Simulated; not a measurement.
# RbPdSb, PBE: a self-consistent calculation at fixed positions

Program: an electronic-structure code (development build), plane waves with its own PAW datasets. The cell is a known structure type with other elements put in, then strained and with its atoms displaced. It was generated, and needn't be a real material.

## Input

Lengths are in Å, energies in eV and positions fractional. Keys for the starting density, mixing and convergence are left out.

```yaml
crystal:
  lattice:
    - [0.004643, 3.645805, 3.588341]
    - [3.625998, 0.00762, 3.585365]
    - [3.639083, 3.655913, -0.005465]
  atoms:
    - { symbol: Rb, position: [0.225328, 0.248942, 0.236485] }
    - { symbol: Pd, position: [0.970254, 0.923625, 0.055656] }
    - { symbol: Sb, position: [0.458956, 0.525313, 0.453518] }
kpoints:
  mp_grid: { grid: [4, 4, 4], shift: [0.0, 0.5, 0.0] }
magnetization:
  spin_polarized: false
scf:
  occupations: { method: fermi_dirac }
  lower_state_search: "off"
hamiltonian:
  pseudopotentials: { kind: paw }
  xc: pbe
basis:
  ecutwfc: 420
```

## Result

- Free energy: -16721.9723 eV per cell, -5573.9908 eV per atom (its zero depends on the PAW datasets)
- Energy extrapolated to zero smearing: -16721.9122 eV per cell
- Valence electrons: 42
- k-points at the start of the run: 32
- Spin: not polarised

Electrons near each atom are the smooth valence density's integral over a sphere (radii in Å: Rb 1.40, Pd 1.40, Sb 1.40). The spheres may overlap, only waves up to 11 Å⁻¹ are summed, and the values aren't ionic charges.

| Atom | Electrons |
|---|---|
| Rb 1 | 7.63 |
| Pd 2 | 17.00 |
| Sb 3 | 12.96 |

Long-wave Fourier components of the smooth valence density, as its integral over the cell times exp(-iG·r), in electrons:

| h k l | d, Å | Re | Im |
|---|---|---|---|
| 0 0 1 | 4.193 | 3.27 | -13.9 |
| 1 1 1 | 4.185 | 1.90 | 5.77 |
| 1 0 0 | 4.178 | 4.18 | -5.84 |
| 0 1 0 | 4.173 | 1.73 | 2.66 |
| 1 0 1 | 3.647 | 16.8 | 1.90 |
| 0 1 1 | 3.630 | 18.1 | 2.60 |
| 1 1 0 | 3.590 | 15.4 | 8.36 |
| 1 1 2 | 2.579 | 19.3 | 5.59 |
| 1 -1 0 | 2.567 | 20.0 | 0.63 |
| 0 1 -1 | 2.559 | 16.9 | 3.92 |
| 2 1 1 | 2.557 | 18.0 | 10.8 |
| 1 0 -1 | 2.555 | 19.6 | 5.16 |
| 1 2 1 | 2.550 | 17.6 | 9.79 |
| 1 0 2 | 2.199 | 2.33 | -6.78 |

This state isn't known to be the ground state.
